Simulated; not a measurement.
# Cd2CuHf, HSE06: a self-consistent calculation at fixed positions

Program: an electronic-structure code (development build), plane waves with its own PAW datasets. The cell is a known structure type with other elements put in, then strained and with its atoms displaced. It was generated, and needn't be a real material.

## Input

Lengths are in Å, energies in eV and positions fractional. Keys for the starting density, mixing and convergence are left out.

```yaml
crystal:
  lattice:
    - [7.5e-05, 3.476727, 3.462144]
    - [3.489828, -0.016698, 3.478917]
    - [3.501396, 3.505069, -0.028266]
  atoms:
    - { symbol: Cd, position: [0.94758, 0.997637, 0.047576], spin: 0.0 }
    - { symbol: Cd, position: [0.737261, 0.769552, 0.71275], spin: 0.0 }
    - { symbol: Cu, position: [0.558593, 0.444851, 0.436799], spin: 1.0 }
    - { symbol: Hf, position: [0.251907, 0.210435, 0.259079], spin: 0.0 }
kpoints:
  mp_grid: { grid: [3, 3, 3], shift: [0, 0, 0] }
magnetization:
  spin_polarized: true
scf:
  occupations: { method: fermi_dirac, width: 0.0866 }
hamiltonian:
  pseudopotentials: { kind: paw }
  xc: hse06
basis:
  ecutwfc: 420
```

## Result

The hybrid ran on the mesh above. Its free energy and density were then corrected to a 5×5×5 mesh, by adding the change that a PBE run showed between the two meshes.

- Free energy: -38861.0445 eV per cell, -9715.2611 eV per atom (its zero depends on the PAW datasets)
- Valence electrons: 85
- k-points at the start of the run: 14
- Spin: collinear, with every site's spin moment under 0.01 μB

Electrons near each atom are the smooth valence density's integral over a sphere (radii in Å: Cd 1.40, Cu 1.40, Hf 1.40). The spheres may overlap, only waves up to 11 Å⁻¹ are summed, and the values aren't ionic charges.

| Atom | Electrons |
|---|---|
| Cd 1 | 18.89 |
| Cd 2 | 18.73 |
| Cu 3 | 18.39 |
| Hf 4 | 23.65 |

Long-wave Fourier components of the smooth valence density, as its integral over the cell times exp(-iG·r), in electrons:

| h k l | d, Å | Re | Im |
|---|---|---|---|
| 0 0 1 | 4.060 | -4.74 | -15.8 |
| 0 1 0 | 4.042 | 7.45 | -9.20 |
| 1 1 1 | 4.016 | 0.04 | -0.91 |
| 1 0 0 | 4.016 | -1.75 | 6.54 |
| 1 0 1 | 3.499 | -2.54 | -2.34 |
| 0 1 1 | 3.495 | -7.55 | 1.16 |
| 1 1 0 | 3.484 | -3.60 | 0.85 |
| 0 1 -1 | 2.485 | 49.5 | 3.39 |
| 1 1 2 | 2.477 | 46.0 | 12.9 |
| 1 0 -1 | 2.472 | 45.1 | -3.47 |
| 1 -1 0 | 2.469 | 46.5 | -6.59 |
| 1 2 1 | 2.464 | 46.4 | 16.4 |
| 2 1 1 | 2.453 | 49.3 | 9.81 |
| 1 0 2 | 2.119 | 5.45 | -3.04 |

This state isn't known to be the ground state.
